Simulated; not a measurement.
# Cs2Hg2F6, PBE: a self-consistent calculation at fixed positions

Program: an electronic-structure code (development build), plane waves with its own PAW datasets. The cell is disordered. It was generated, and needn't be a real material.

## Input

Lengths are in Å, energies in eV and positions fractional. Keys for the starting density, mixing and convergence are left out.

```yaml
crystal:
  lattice:
    - [5.882022, 1.015967, -0.844497]
    - [0.483026, 6.081691, 0.656408]
    - [1.17084, 0.378142, 5.972386]
  atoms:
    - { symbol: Cs, position: [0.920326, 0.758784, 0.375048] }
    - { symbol: Cs, position: [0.133413, 0.13617, 0.794591] }
    - { symbol: Hg, position: [0.481867, 0.468121, 0.482546] }
    - { symbol: Hg, position: [0.654101, 0.292948, 0.110545] }
    - { symbol: F, position: [0.401429, 0.707566, 0.061025] }
    - { symbol: F, position: [0.36684, 0.485002, 0.88212] }
    - { symbol: F, position: [0.293313, 0.4607, 0.168973] }
    - { symbol: F, position: [0.750869, 0.662552, 0.847789] }
    - { symbol: F, position: [0.461318, 0.809138, 0.575909] }
    - { symbol: F, position: [0.364952, 0.193497, 0.346566] }
kpoints:
  mp_grid: { grid: [3, 3, 3], shift: [0.5, 0.0, 0.0] }
magnetization:
  spin_polarized: false
scf:
  occupations: { method: fermi_dirac }
  lower_state_search: "off"
hamiltonian:
  pseudopotentials: { kind: paw }
  xc: pbe
basis:
  ecutwfc: 420
```

## Result

- Free energy: -43809.6668 eV per cell, -4380.9667 eV per atom (its zero depends on the PAW datasets)
- Energy extrapolated to zero smearing: -43809.5798 eV per cell
- Valence electrons: 100
- k-points at the start of the run: 14
- Spin: not polarised

Electrons near each atom are the smooth valence density's integral over a sphere (radii in Å: Cs 1.40, Hg 1.40, F 0.96). The spheres may overlap, only waves up to 11 Å⁻¹ are summed, and the values aren't ionic charges.

| Atom | Electrons |
|---|---|
| Cs 1 | 6.69 |
| Cs 2 | 6.69 |
| Hg 3 | 18.48 |
| Hg 4 | 18.57 |
| F 5 | 6.57 |
| F 6 | 6.65 |
| F 7 | 6.65 |
| F 8 | 6.56 |
| F 9 | 6.60 |
| F 10 | 6.62 |

Long-wave Fourier components of the smooth valence density, as the integral over the cell of the density times exp(-iG·r), in electrons:

| h k l | d, Å | Re | Im |
|---|---|---|---|
| 0 0 1 | 5.995 | 1.77 | -12.0 |
| 0 1 0 | 5.884 | -30.5 | -8.61 |
| 1 0 0 | 5.867 | -39.5 | -4.23 |
| 1 1 0 | 4.710 | 24.1 | 9.55 |
| 0 1 1 | 4.616 | -14.8 | -2.19 |
| 1 0 1 | 4.236 | 7.34 | 15.4 |
| 1 0 -1 | 4.152 | 4.20 | -1.58 |
| 1 1 1 | 4.016 | 24.9 | -9.23 |
| 0 1 -1 | 3.878 | 11.6 | -11.5 |
| 1 -1 0 | 3.759 | 21.3 | -4.72 |
| 1 1 -1 | 3.454 | -11.1 | 9.42 |
| 1 -1 -1 | 3.334 | -4.44 | -5.23 |
| 1 -1 1 | 3.054 | -20.9 | 9.71 |
| 0 0 2 | 2.998 | 12.7 | -1.96 |

This state isn't known to be the ground state.
